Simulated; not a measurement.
# Rh4La2, r2SCAN: a self-consistent calculation at fixed positions

Program: an electronic-structure code (development build), plane waves with its own PAW datasets. The cell is strained, with displaced atoms. It was generated, and needn't be a real material.

## Input

Lengths are in Å, energies in eV and positions fractional. Keys for the starting density, mixing and convergence are left out.

```yaml
crystal:
  lattice:
    - [-0.021748, 3.864186, 3.897956]
    - [3.729489, 0.018387, 3.85782]
    - [3.745612, 3.840174, 0.002264]
  atoms:
    - { symbol: Rh, position: [0.637192, 0.59011, 0.625435] }
    - { symbol: Rh, position: [0.075497, 0.645297, 0.645877] }
    - { symbol: Rh, position: [0.630295, 0.62034, 0.140787] }
    - { symbol: Rh, position: [0.628002, 0.090729, 0.641209] }
    - { symbol: La, position: [0.988419, 0.014472, 0.985059] }
    - { symbol: La, position: [0.223255, 0.267376, 0.264522] }
kpoints:
  mp_grid: { grid: [4, 4, 4], shift: [0.5, 0.5, 0.0] }
magnetization:
  spin_polarized: false
scf:
  occupations: { method: fermi_dirac, width: 0.0733 }
  lower_state_search: "off"
hamiltonian:
  pseudopotentials: { kind: paw }
  xc: r2scan
basis:
  ecutwfc: 500
```

## Result

- Free energy: -38194.2065 eV per cell, -6365.7011 eV per atom (its zero depends on the PAW datasets)
- Energy extrapolated to zero smearing: -38194.1802 eV per cell
- Valence electrons: 90
- k-points at the start of the run: 32
- Spin: not polarised

Electrons near each atom are the smooth valence density's integral over a sphere (radii in Å: Rh 1.40, La 1.40). The spheres may overlap, only waves up to 11 Å⁻¹ are summed, and the values aren't ionic charges.

| Atom | Electrons |
|---|---|
| Rh 1 | 16.44 |
| Rh 2 | 16.49 |
| Rh 3 | 16.43 |
| Rh 4 | 16.47 |
| La 5 | 8.38 |
| La 6 | 8.37 |

Long-wave Fourier components of the smooth valence density, as the integral over the cell of the density times exp(-iG·r), in electrons:

| h k l | d, Å | Re | Im |
|---|---|---|---|
| 1 0 0 | 4.446 | -7.82 | 17.9 |
| 1 1 1 | 4.412 | -13.4 | -11.2 |
| 0 0 1 | 4.409 | -11.9 | 14.6 |
| 0 1 0 | 4.384 | -12.5 | 12.9 |
| 1 1 0 | 3.876 | -3.06 | -0.79 |
| 1 0 1 | 3.843 | -3.20 | 0.33 |
| 0 1 1 | 3.748 | -0.93 | 1.73 |
| 2 1 1 | 2.744 | 7.08 | -3.78 |
| 0 1 -1 | 2.714 | 6.72 | -2.81 |
| 1 0 -1 | 2.708 | 7.20 | -4.00 |
| 1 -1 0 | 2.685 | 6.88 | -3.90 |
| 1 1 2 | 2.681 | 6.48 | -0.06 |
| 1 2 1 | 2.681 | 7.29 | -8.35 |
| 2 1 0 | 2.342 | 11.0 | 15.5 |

This state isn't known to be the ground state.
